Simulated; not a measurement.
# Pd2Sc2F4, PBE +U with spin-orbit coupling: a self-consistent calculation at fixed positions

Program: an electronic-structure code (development build), plane waves with its own PAW datasets. The cell is a known structure type with other elements put in, at an estimated volume. It was generated, and needn't be a real material.

## Input

Lengths are in Å, energies in eV and positions fractional. Keys for the starting density, mixing and convergence are left out.

```yaml
crystal:
  lattice:
    - [1.616414, 2.79971, 0.0]
    - [-1.616414, 2.79971, 0.0]
    - [0.0, 0.0, 12.323991]
  atoms:
    - { symbol: Pd, position: [0.3333, 0.3334, 0.25], spin: 1, spin_axis: [0.0, 0.0, 1.0] }
    - { symbol: Pd, position: [0.6666, 0.6667, 0.75], spin: -1, spin_axis: [0.0, 0.0, 1.0] }
    - { symbol: Sc, position: [0.0, 0.0, 0.0] }
    - { symbol: Sc, position: [0.0, 0.0, 0.5] }
    - { symbol: F, position: [0.3333, 0.3334, 0.0808] }
    - { symbol: F, position: [0.6666, 0.6667, 0.5808] }
    - { symbol: F, position: [0.3333, 0.3334, 0.4192] }
    - { symbol: F, position: [0.6667, 0.6667, 0.9192] }
kpoints:
  mp_grid: { grid: [6, 6, 2], shift: [0.0, 0.0, 0.5] }
magnetization:
  noncollinear: true
  spin_orbit: true
scf:
  occupations: { method: fermi_dirac, width: 0.0709 }
hamiltonian:
  pseudopotentials: { kind: paw_fr }
  xc: pbe
  hubbard:
    sites: [{ species: Pd, l: d, u_eff: 2.37 }]
    projectors: all-electron-ortho-atomic
basis:
  ecutwfc: 420
```

## Result

- Free energy: -21456.4955 eV per cell, -2682.0619 eV per atom (its zero depends on the PAW datasets)
- Energy extrapolated to zero smearing: -21456.4672 eV per cell
- Valence electrons: 86
- k-points at the start of the run: 72
- Spin: spinor wavefunctions
- Total spin moment of the cell: about (-1.2, -1.1, 0.3) μB

Electrons near each atom are the smooth valence density's integral over a sphere (radii in Å: Pd 1.40, Sc 1.40, F 0.96). The spheres may overlap, only waves up to 11 Å⁻¹ are summed, and the values aren't ionic charges. The spin moments are the program's own, under a smooth weight round each atom that overlaps its neighbours', so an atom can show some of a neighbour's spin and they needn't add up to the total.

| Atom | Electrons | Spin moment (x, y, z), μB |
|---|---|---|
| Pd 1 | 17.24 | 0.00, 0.00, 0.00 |
| Pd 2 | 17.24 | 0.00, 0.00, 0.00 |
| Sc 3 | 10.02 | -0.37, -0.34, 0.09 |
| Sc 4 | 10.02 | -0.37, -0.34, 0.09 |
| F 5 | 6.80 | -0.08, -0.08, 0.02 |
| F 6 | 6.80 | -0.08, -0.08, 0.02 |
| F 7 | 6.80 | -0.08, -0.08, 0.02 |
| F 8 | 6.80 | -0.08, -0.08, 0.02 |

Eigenvalues of the Hubbard occupation matrices (spin and orbital together):

- Pd 1 4d: 0.85 0.85 0.98 0.98 0.98 0.98 0.99 0.99 0.99 0.99
- Pd 2 4d: 0.85 0.85 0.98 0.98 0.98 0.98 0.99 0.99 0.99 0.99

Long-wave Fourier components of the smooth valence density, as its integral over the cell times exp(-iG·r), in electrons:

| h k l | d, Å | Re | Im |
|---|---|---|---|
| 0 0 2 | 6.162 | -0.10 | 0.00 |
| 0 0 4 | 3.081 | 27.8 | 0.00 |
| 0 1 0 | 2.800 | -9.47 | 0.01 |
| 1 0 0 | 2.800 | -9.47 | -0.01 |
| 1 1 0 | 2.800 | -9.46 | 0.00 |
| 0 1 1 | 2.730 | -27.3 | 0.01 |
| 0 1 -1 | 2.730 | 27.3 | -0.01 |
| 1 0 1 | 2.730 | -27.3 | -0.01 |
| 1 0 -1 | 2.730 | 27.3 | 0.01 |
| 1 1 1 | 2.730 | 27.3 | 0.00 |
| 1 1 -1 | 2.730 | -27.3 | 0.00 |
| 0 1 2 | 2.549 | 15.9 | 0.00 |
| 0 1 -2 | 2.549 | 15.9 | 0.00 |
| 1 0 2 | 2.549 | 15.9 | 0.00 |

This state isn't known to be the ground state.
